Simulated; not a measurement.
# O6Ba2YRu, r2SCAN: a self-consistent calculation at fixed positions

Program: an electronic-structure code (development build), plane waves with its own PAW datasets. The cell is a slab in vacuum. It was generated, and needn't be a real material.

## Input

Lengths are in Å, energies in eV and positions fractional. Keys for the starting density, mixing and convergence are left out.

```yaml
crystal:
  lattice:
    - [5.802766, 0.0, 0.0]
    - [-2.864887, -5.06796, 0.0]
    - [0.0, 0.0, 17.551885]
  atoms:
    - { symbol: O, position: [0.142638, 0.362561, 0.096354] }
    - { symbol: O, position: [0.973381, 0.023913, 0.239927] }
    - { symbol: O, position: [0.449706, 0.005149, 0.242468] }
    - { symbol: O, position: [0.599563, 0.361954, 0.099488] }
    - { symbol: O, position: [0.979693, 0.545994, 0.240084] }
    - { symbol: O, position: [0.606546, 0.830682, 0.102271] }
    - { symbol: Ba, position: [0.450107, 0.523027, 0.236781] }
    - { symbol: Ba, position: [0.117501, 0.864069, 0.101734] }
    - { symbol: "Y", position: [0.788713, 0.210203, 0.170615] }
    - { symbol: Ru, position: [0.472943, 0.529775, 0.028026] }
kpoints:
  mp_grid: { grid: [4, 4, 1], shift: [0.0, 0.0, 0.0] }
magnetization:
  spin_polarized: true
scf:
  occupations: { method: fermi_dirac, width: 0.0209 }
hamiltonian:
  pseudopotentials: { kind: paw }
  xc: r2scan
basis:
  ecutwfc: 500
```

## Result

- Free energy: -25091.0285 eV per cell, -2509.1029 eV per atom (its zero depends on the PAW datasets)
- Energy extrapolated to zero smearing: -25091.0285 eV per cell
- Valence electrons: 83
- k-points at the start of the run: 10
- Spin: collinear
- Total spin moment of the cell: about 3.0 μB

Electrons near each atom are the smooth valence density's integral over a sphere (radii in Å: O 0.95, Ba 1.40, Y 1.40, Ru 1.40). The spheres may overlap, only waves up to 11 Å⁻¹ are summed, and the values aren't ionic charges. The spin moments are the program's own, from other spheres that don't overlap.

| Atom | Electrons | Spin moment, μB |
|---|---|---|
| O 1 | 5.62 | 0.01 |
| O 2 | 5.44 | 0.73 |
| O 3 | 5.47 | 0.66 |
| O 4 | 5.69 | 0.06 |
| O 5 | 5.52 | 0.52 |
| O 6 | 5.63 | 0.05 |
| Ba 7 | 7.34 | -0.01 |
| Ba 8 | 7.35 | -0.01 |
| Y 9 | 9.34 | 0.02 |
| Ru 10 | 15.07 | 0.58 |

Long-wave Fourier components of the smooth valence density, as its integral over the cell times exp(-iG·r), in electrons:

| h k l | d, Å | Re | Im |
|---|---|---|---|
| 0 0 1 | 17.552 | 44.5 | -56.0 |
| 0 0 2 | 8.776 | -9.49 | -41.8 |
| 0 0 3 | 5.851 | -9.07 | -5.61 |
| 0 1 0 | 5.068 | -11.7 | -2.68 |
| 1 0 0 | 5.051 | -11.8 | 1.60 |
| 1 -1 0 | 5.020 | 7.96 | 7.76 |
| 0 1 1 | 4.869 | -16.1 | 0.50 |
| 0 1 -1 | 4.869 | -8.32 | -1.54 |
| 1 0 1 | 4.854 | -8.96 | 1.11 |
| 1 0 -1 | 4.854 | -15.4 | -1.29 |
| 1 -1 1 | 4.827 | 14.3 | 7.93 |
| 1 -1 -1 | 4.827 | 6.81 | 3.63 |
| 0 1 2 | 4.389 | -16.8 | 7.90 |
| 0 1 -2 | 4.389 | -8.62 | 0.72 |

This state isn't known to be the ground state.
